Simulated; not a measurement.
# La4Te4, HSE06: a self-consistent calculation at fixed positions

Program: an electronic-structure code (development build), plane waves with its own PAW datasets. The cell is strained, with displaced atoms. It was generated, and needn't be a real material.

## Input

Lengths are in Å, energies in eV and positions fractional. Keys for the starting density, mixing and convergence are left out.

```yaml
crystal:
  lattice:
    - [-6.480326, -0.001582, 0.00449]
    - [-0.00449, 0.002212, 6.481824]
    - [-3.240825, 6.477271, 3.245369]
  atoms:
    - { symbol: La, position: [0.991906, 0.015433, 0.988195] }
    - { symbol: La, position: [0.50544, 0.464268, 0.011655] }
    - { symbol: La, position: [0.252095, 0.769854, 0.504603] }
    - { symbol: La, position: [0.742853, 0.275149, 0.461039] }
    - { symbol: Te, position: [0.223326, 0.261879, 0.496348] }
    - { symbol: Te, position: [0.753088, 0.726981, 0.501755] }
    - { symbol: Te, position: [0.994385, 0.478409, 0.014582] }
    - { symbol: Te, position: [0.50714, 0.016102, 0.996453] }
kpoints:
  mp_grid: { grid: [2, 2, 2], shift: [0, 0, 0] }
magnetization:
  spin_polarized: false
scf:
  occupations: { method: cold, width: 0.0117 }
hamiltonian:
  pseudopotentials: { kind: paw }
  xc: hse06
basis:
  ecutwfc: 420
```

## Result

The hybrid ran on the mesh above. Its free energy and density were then corrected to a 3×3×3 mesh, by adding the change that a PBE run showed between the two meshes.

- Free energy: -52968.9338 eV per cell, -6621.1167 eV per atom (its zero depends on the PAW datasets)
- Valence electrons: 108
- k-points at the start of the run: 8
- Spin: not polarised

Electrons near each atom are the smooth valence density's integral over a sphere (radii in Å: La 1.40, Te 1.40). The spheres may overlap, only waves up to 11 Å⁻¹ are summed, and the values aren't ionic charges.

| Atom | Electrons |
|---|---|
| La 1 | 8.15 |
| La 2 | 8.18 |
| La 3 | 8.13 |
| La 4 | 8.20 |
| Te 5 | 14.28 |
| Te 6 | 14.26 |
| Te 7 | 14.32 |
| Te 8 | 14.28 |

Long-wave Fourier components of the smooth valence density, as its integral over the cell times exp(-iG·r), in electrons:

| h k l | d, Å | Re | Im |
|---|---|---|---|
| 0 0 1 | 6.477 | 0.16 | -2.98 |
| 0 1 1 | 5.798 | 0.66 | -2.92 |
| 1 0 0 | 5.797 | 2.05 | 1.99 |
| 0 1 0 | 5.795 | -3.04 | -5.90 |
| 1 0 1 | 5.794 | -0.41 | 1.51 |
| 1 1 1 | 4.586 | 0.09 | 4.68 |
| 1 -1 0 | 4.580 | -0.58 | -1.37 |
| 1 1 2 | 3.743 | -23.3 | 0.32 |
| 1 1 0 | 3.743 | -22.7 | -3.31 |
| 1 -1 -1 | 3.741 | -22.7 | -1.09 |
| 1 -1 1 | 3.738 | -23.1 | 2.54 |
| 0 1 2 | 3.595 | 1.02 | -0.14 |
| 1 0 -1 | 3.594 | -2.90 | 1.74 |
| 1 0 2 | 3.592 | -0.42 | -0.09 |

This state isn't known to be the ground state.
